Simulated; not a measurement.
# HgF2, a composed functional: a self-consistent calculation at fixed positions

Program: an electronic-structure code (development build), plane waves with its own PAW datasets. The cell matches entry 1010580 of the Crystallography Open Database, at 1.043 times its volume per atom.

## Input

Lengths are in Å, energies in eV and positions fractional. Keys for the starting density, mixing and convergence are left out.

```yaml
crystal:
  lattice:
    - [0.0, 2.809148, 2.809148]
    - [2.809148, 0.0, 2.809148]
    - [2.809148, 2.809148, 0.0]
  atoms:
    - { symbol: Hg, position: [0.0, 0.0, 0.0] }
    - { symbol: F, position: [0.25, 0.25, 0.25] }
    - { symbol: F, position: [0.75, 0.75, 0.75] }
kpoints:
  mp_grid: { grid: [6, 6, 6], shift: [0.0, 0.0, 0.0] }
magnetization:
  spin_polarized: false
scf:
  occupations: { method: fermi_dirac }
  lower_state_search: "off"
hamiltonian:
  pseudopotentials: { kind: paw }
  xc: { exchange: r2scan, correlation: pbesol }
basis:
  ecutwfc: 500
```

## Result

- Free energy: -15463.7692 eV per cell, -5154.5897 eV per atom (its zero depends on the PAW datasets)
- Energy extrapolated to zero smearing: -15463.7692 eV per cell
- Valence electrons: 34
- k-points at the start of the run: 16
- Spin: not polarised

Electrons near each atom are the smooth valence density's integral over a sphere (radii in Å: Hg 1.40, F 0.96). The spheres may overlap, only waves up to 11 Å⁻¹ are summed, and the values aren't ionic charges.

| Atom | Electrons |
|---|---|
| Hg 1 | 18.20 |
| F 2 | 6.69 |
| F 3 | 6.69 |

Long-wave Fourier components of the smooth valence density, as its integral over the cell times exp(-iG·r), in electrons:

| h k l | d, Å | Re | Im |
|---|---|---|---|
| 0 0 1 | 3.244 | 13.2 | 0.00 |
| 0 1 0 | 3.244 | 13.2 | 0.00 |
| 1 0 0 | 3.244 | 13.2 | 0.00 |
| 1 1 1 | 3.244 | 13.2 | 0.00 |
| 0 1 1 | 2.809 | 1.20 | 0.00 |
| 1 0 1 | 2.809 | 1.20 | 0.00 |
| 1 1 0 | 2.809 | 1.20 | 0.00 |
| 1 2 1 | 1.986 | 15.8 | 0.00 |
| 2 1 1 | 1.986 | 15.8 | 0.00 |
| 0 1 -1 | 1.986 | 15.8 | 0.00 |
| 1 0 -1 | 1.986 | 15.8 | 0.00 |
| 1 1 2 | 1.986 | 15.8 | 0.00 |
| 1 -1 0 | 1.986 | 15.8 | 0.00 |
| 0 1 2 | 1.694 | 5.87 | 0.00 |

This state isn't known to be the ground state.
